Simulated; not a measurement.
# Gd3NIn, r2SCAN: a self-consistent calculation at fixed positions

Program: an electronic-structure code (development build), plane waves with its own PAW datasets. The cell is strained, with displaced atoms. It was generated, and needn't be a real material.

## Input

Lengths are in Å, energies in eV and positions fractional. Keys for the starting density, mixing and convergence are left out.

```yaml
crystal:
  lattice:
    - [4.650146, -0.131982, -0.015989]
    - [-0.131982, 5.00188, 0.008037]
    - [-0.015989, 0.008037, 4.925273]
  atoms:
    - { symbol: Gd, position: [0.509341, 0.521154, 0.981692] }
    - { symbol: Gd, position: [0.021184, 0.492241, 0.520654] }
    - { symbol: Gd, position: [0.499234, 0.000911, 0.490065] }
    - { symbol: "N", position: [0.499105, 0.490335, 0.500078] }
    - { symbol: In, position: [0.988952, 0.974989, 0.994585] }
kpoints:
  mp_grid: { grid: [4, 4, 4], shift: [0.5, 0.0, 0.5] }
magnetization:
  spin_polarized: false
scf:
  occupations: { method: fermi_dirac }
  lower_state_search: standard
hamiltonian:
  pseudopotentials: { kind: paw }
  xc: r2scan
basis:
  ecutwfc: 500
```

## Result

- Free energy: -34016.1102 eV per cell, -6803.2220 eV per atom (its zero depends on the PAW datasets)
- Energy extrapolated to zero smearing: -34015.8871 eV per cell
- Valence electrons: 72
- k-points at the start of the run: 32
- Spin: not polarised

Electrons near each atom are the smooth valence density's integral over a sphere (radii in Å: Gd 1.40, N 1.02, In 1.40). The spheres may overlap, only waves up to 11 Å⁻¹ are summed, and the values aren't ionic charges.

| Atom | Electrons |
|---|---|
| Gd 1 | 15.92 |
| Gd 2 | 16.00 |
| Gd 3 | 15.88 |
| N 4 | 4.92 |
| In 5 | 11.59 |

Long-wave Fourier components of the smooth valence density, as its integral over the cell times exp(-iG·r), in electrons:

| h k l | d, Å | Re | Im |
|---|---|---|---|
| 0 1 0 | 4.996 | -8.26 | 2.51 |
| 0 0 1 | 4.925 | -8.20 | 2.97 |
| 1 0 0 | 4.645 | -8.18 | -0.43 |
| 0 1 1 | 3.513 | 0.54 | 0.46 |
| 0 1 -1 | 3.502 | 0.88 | 7.11 |
| 1 -1 0 | 3.499 | 0.86 | 1.93 |
| 1 0 -1 | 3.390 | 0.85 | 1.73 |
| 1 0 1 | 3.368 | 1.04 | 4.00 |
| 1 1 0 | 3.313 | 0.30 | 0.95 |
| 1 -1 -1 | 2.862 | 34.0 | -2.16 |
| 1 -1 1 | 2.843 | 33.2 | -0.65 |
| 1 1 -1 | 2.752 | 32.3 | -2.01 |
| 1 1 1 | 2.745 | 32.3 | -0.64 |
| 0 2 0 | 2.498 | 35.1 | 0.75 |

This state isn't known to be the ground state.
